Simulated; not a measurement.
# Nd4Cr10, r2SCAN: a self-consistent calculation at fixed positions

Program: an electronic-structure code (development build), plane waves with its own PAW datasets. The cell is a known structure type with other elements put in, at an estimated volume. It was generated, and needn't be a real material.

## Input

Lengths are in Å, energies in eV and positions fractional. Keys for the starting density, mixing and convergence are left out.

```yaml
crystal:
  lattice:
    - [3.9503812, 0.0, 0.0]
    - [1.9751906, -15.30227556, 0.0]
    - [0.0, 0.0, -4.00765698]
  atoms:
    - { symbol: Nd, position: [0.4322, 0.1356, 0.0] }
    - { symbol: Nd, position: [0.5678, 0.8644, 0.0] }
    - { symbol: Nd, position: [0.2975, 0.405, 0.0] }
    - { symbol: Nd, position: [0.7025, 0.595, 0.0] }
    - { symbol: Cr, position: [0.0, 0.0, 0.0] }
    - { symbol: Cr, position: [0.5, 0.0, 0.5] }
    - { symbol: Cr, position: [0.1368, 0.7264, 0.0] }
    - { symbol: Cr, position: [0.8632, 0.2736, 0.0] }
    - { symbol: Cr, position: [0.3617, 0.2766, 0.5] }
    - { symbol: Cr, position: [0.6383, 0.7234, 0.5] }
    - { symbol: Cr, position: [0.0713, 0.8574, 0.5] }
    - { symbol: Cr, position: [0.9287, 0.1426, 0.5] }
    - { symbol: Cr, position: [0.2224, 0.5552, 0.5] }
    - { symbol: Cr, position: [0.7776, 0.4448, 0.5] }
kpoints:
  mp_grid: { grid: [5, 2, 5], shift: [0.0, 0.0, 0.0] }
magnetization:
  spin_polarized: false
scf:
  occupations: { method: gaussian, width: 0.0841 }
  lower_state_search: standard
hamiltonian:
  pseudopotentials: { kind: paw }
  xc: r2scan
basis:
  ecutwfc: 500
```

## Result

- Free energy: -63180.0614 eV per cell, -4512.8615 eV per atom (its zero depends on the PAW datasets)
- Energy extrapolated to zero smearing: -63179.9662 eV per cell
- Valence electrons: 196
- k-points at the start of the run: 18
- Spin: not polarised

Electrons near each atom are the smooth valence density's integral over a sphere (radii in Å: Nd 1.40, Cr 1.40). The spheres may overlap, only waves up to 11 Å⁻¹ are summed, and the values aren't ionic charges.

| Atom | Electrons |
|---|---|
| Nd 1 | 11.92 |
| Nd 2 | 11.92 |
| Nd 3 | 11.86 |
| Nd 4 | 11.86 |
| Cr 5 | 13.28 |
| Cr 6 | 13.26 |
| Cr 7 | 13.28 |
| Cr 8 | 13.28 |
| Cr 9 | 13.26 |
| Cr 10 | 13.26 |
| Cr 11 | 13.33 |
| Cr 12 | 13.33 |
| Cr 13 | 13.34 |
| Cr 14 | 13.34 |

Long-wave Fourier components of the smooth valence density, as its integral over the cell times exp(-iG·r), in electrons:

| h k l | d, Å | Re | Im |
|---|---|---|---|
| 0 1 0 | 15.302 | 5.63 | 0.00 |
| 0 2 0 | 7.651 | -3.43 | 0.00 |
| 0 3 0 | 5.101 | -0.78 | 0.00 |
| 0 0 1 | 4.008 | -8.48 | 0.00 |
| 1 0 0 | 3.918 | 2.52 | 0.00 |
| 1 1 0 | 3.918 | 2.52 | 0.00 |
| 0 1 1 | 3.877 | 4.42 | 0.00 |
| 0 1 -1 | 3.877 | 4.42 | 0.00 |
| 0 4 0 | 3.826 | 11.9 | 0.00 |
| 1 2 0 | 3.684 | 2.67 | 0.00 |
| 1 -1 0 | 3.684 | 2.67 | 0.00 |
| 0 2 1 | 3.550 | -8.02 | 0.00 |
| 0 2 -1 | 3.550 | -8.02 | 0.00 |
| 1 3 0 | 3.319 | -4.96 | 0.00 |

This state isn't known to be the ground state.
